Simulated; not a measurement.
# As2CaZn2, PBE: a self-consistent calculation at fixed positions

Program: an electronic-structure code (development build), plane waves with its own PAW datasets. The cell is a slab in vacuum. It was generated, and needn't be a real material.

## Input

Lengths are in Å, energies in eV and positions fractional. Keys for the starting density, mixing and convergence are left out.

```yaml
crystal:
  lattice:
    - [4.195043, 0.0, 0.0]
    - [-0.164595, -7.037118, 0.0]
    - [0.0, 0.0, 21.21040759]
  atoms:
    - { symbol: As, position: [0.763569, 0.250411, 0.44212097] }
    - { symbol: As, position: [0.787746, 0.736591, 0.55383725] }
    - { symbol: Ca, position: [0.269049, 0.012352, 0.50046951] }
    - { symbol: Zn, position: [0.751824, 0.626196, 0.44331195] }
    - { symbol: Zn, position: [0.776159, 0.359245, 0.55787903] }
kpoints:
  mp_grid: { grid: [4, 3, 1], shift: [0.5, 0.5, 0.0] }
magnetization:
  spin_polarized: false
scf:
  occupations: { method: fermi_dirac }
hamiltonian:
  pseudopotentials: { kind: paw }
  xc: pbe
basis:
  ecutwfc: 420
```

## Result

- Free energy: -18166.1726 eV per cell, -3633.2345 eV per atom (its zero depends on the PAW datasets)
- Energy extrapolated to zero smearing: -18166.1167 eV per cell
- Valence electrons: 64
- k-points at the start of the run: 6
- Spin: not polarised

Electrons near each atom are the smooth valence density's integral over a sphere (radii in Å: As 1.40, Ca 1.40, Zn 1.40). The spheres may overlap, only waves up to 11 Å⁻¹ are summed, and the values aren't ionic charges.

| Atom | Electrons |
|---|---|
| As 1 | 13.92 |
| As 2 | 13.90 |
| Ca 3 | 8.39 |
| Zn 4 | 10.99 |
| Zn 5 | 10.97 |

Long-wave Fourier components of the smooth valence density, as its integral over the cell times exp(-iG·r), in electrons:

| h k l | d, Å | Re | Im |
|---|---|---|---|
| 0 0 1 | 21.210 | -60.0 | -0.24 |
| 0 0 2 | 10.605 | 48.8 | 0.38 |
| 0 0 3 | 7.070 | -32.8 | -0.33 |
| 0 1 0 | 7.037 | -7.39 | -1.41 |
| 0 1 1 | 6.679 | 2.54 | 1.06 |
| 0 1 -1 | 6.679 | 10.2 | 1.34 |
| 0 1 2 | 5.864 | 3.43 | -0.41 |
| 0 1 -2 | 5.864 | -10.5 | -0.89 |
| 0 0 4 | 5.303 | 15.1 | 0.10 |
| 0 1 3 | 4.988 | -9.45 | -0.36 |
| 0 1 -3 | 4.988 | 8.44 | 0.20 |
| 0 0 5 | 4.242 | 1.49 | 0.28 |
| 0 1 4 | 4.235 | 14.6 | 1.03 |
| 0 1 -4 | 4.235 | -4.47 | 0.54 |

This state isn't known to be the ground state.
